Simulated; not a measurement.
# N8Si6Br4O4Sc4, r2SCAN: a self-consistent calculation at fixed positions

Program: an electronic-structure code (development build), plane waves with its own PAW datasets. The cell is a stack of two films. It was generated, and needn't be a real material.

## Input

Lengths are in Å, energies in eV and positions fractional. Keys for the starting density, mixing and convergence are left out.

```yaml
crystal:
  lattice:
    - [8.218533, -0.035529, 0.10921]
    - [-0.014073, 3.234114, 0.011341]
    - [0.208793, 0.054741, 15.508024]
  atoms:
    - { symbol: "N", position: [0.762155, 0.807095, 0.300102] }
    - { symbol: "N", position: [0.766177, 0.301814, 0.06084] }
    - { symbol: "N", position: [0.14106, 0.813276, 0.298604] }
    - { symbol: "N", position: [0.452413, 0.327762, 0.284862] }
    - { symbol: "N", position: [0.584619, 0.833907, 0.165814] }
    - { symbol: "N", position: [0.408553, 0.319084, 0.060713] }
    - { symbol: "N", position: [0.075843, 0.836606, 0.074373] }
    - { symbol: "N", position: [0.95493, 0.327257, 0.195114] }
    - { symbol: Si, position: [0.953096, 0.826605, 0.238415] }
    - { symbol: Si, position: [0.251684, 0.283012, 0.318265] }
    - { symbol: Si, position: [0.570055, 0.801995, 0.261515] }
    - { symbol: Si, position: [0.603502, 0.312071, 0.118374] }
    - { symbol: Si, position: [0.293829, 0.826656, 0.028779] }
    - { symbol: Si, position: [0.981304, 0.318767, 0.097957] }
    - { symbol: Br, position: [0.351551, 0.908607, 0.468357] }
    - { symbol: Br, position: [0.364197, 0.903711, 0.75918] }
    - { symbol: Br, position: [0.025905, 0.379727, 0.605426] }
    - { symbol: Br, position: [0.024282, 0.374041, 0.906639] }
    - { symbol: O, position: [0.662169, 0.389271, 0.605654] }
    - { symbol: O, position: [0.654923, 0.39777, 0.90442] }
    - { symbol: O, position: [0.728709, 0.865903, 0.459406] }
    - { symbol: O, position: [0.710561, 0.904313, 0.754137] }
    - { symbol: Sc, position: [0.593983, 0.400511, 0.458708] }
    - { symbol: Sc, position: [0.584752, 0.380023, 0.750736] }
    - { symbol: Sc, position: [0.795497, 0.861945, 0.602992] }
    - { symbol: Sc, position: [0.793918, 0.898146, 0.90672] }
kpoints:
  mp_grid: { grid: [3, 6, 2], shift: [0.5, 0.5, 0.0] }
magnetization:
  spin_polarized: false
scf:
  occupations: { method: fermi_dirac, width: 0.0333 }
  lower_state_search: "off"
hamiltonian:
  pseudopotentials: { kind: paw }
  xc: r2scan
basis:
  ecutwfc: 500
```

## Result

- Free energy: -28943.9697 eV per cell, -1113.2296 eV per atom (its zero depends on the PAW datasets)
- Energy extrapolated to zero smearing: -28943.9602 eV per cell
- Valence electrons: 160
- k-points at the start of the run: 18
- Spin: not polarised

Electrons near each atom are the smooth valence density's integral over a sphere (radii in Å: N 1.02, Si 1.40, Br 1.40, O 0.95, Sc 1.40). The spheres may overlap, only waves up to 11 Å⁻¹ are summed, and the values aren't ionic charges.

| Atom | Electrons |
|---|---|
| N 1 | 5.02 |
| N 2 | 5.14 |
| N 3 | 5.04 |
| N 4 | 5.14 |
| N 5 | 5.52 |
| N 6 | 4.92 |
| N 7 | 5.10 |
| N 8 | 5.54 |
| Si 9 | 5.05 |
| Si 10 | 4.19 |
| Si 11 | 5.94 |
| Si 12 | 5.56 |
| Si 13 | 3.53 |
| Si 14 | 5.69 |
| Br 15 | 6.25 |
| Br 16 | 6.31 |
| Br 17 | 6.27 |
| Br 18 | 6.31 |
| O 19 | 5.81 |
| O 20 | 5.71 |
| O 21 | 5.74 |
| O 22 | 5.81 |
| Sc 23 | 10.05 |
| Sc 24 | 10.32 |
| Sc 25 | 10.17 |
| Sc 26 | 9.95 |

Long-wave Fourier components of the smooth valence density, as its integral over the cell times exp(-iG·r), in electrons:

| h k l | d, Å | Re | Im |
|---|---|---|---|
| 0 0 1 | 15.504 | 0.50 | -0.26 |
| 1 0 0 | 8.216 | -15.4 | 41.3 |
| 0 0 2 | 7.752 | -1.14 | -4.70 |
| 1 0 1 | 7.341 | -4.23 | -8.60 |
| 1 0 -1 | 7.181 | 27.8 | 0.71 |
| 1 0 2 | 5.715 | 8.09 | -3.91 |
| 1 0 -2 | 5.564 | 3.18 | 11.2 |
| 0 0 3 | 5.168 | -4.10 | 3.22 |
| 1 0 3 | 4.428 | -4.41 | 16.8 |
| 1 0 -3 | 4.323 | 19.8 | -33.1 |
| 2 0 0 | 4.108 | -8.46 | -15.3 |
| 2 0 1 | 3.998 | 10.4 | -6.75 |
| 2 0 -1 | 3.945 | 3.78 | 16.2 |
| 0 0 4 | 3.876 | 3.78 | -3.55 |

This state isn't known to be the ground state.
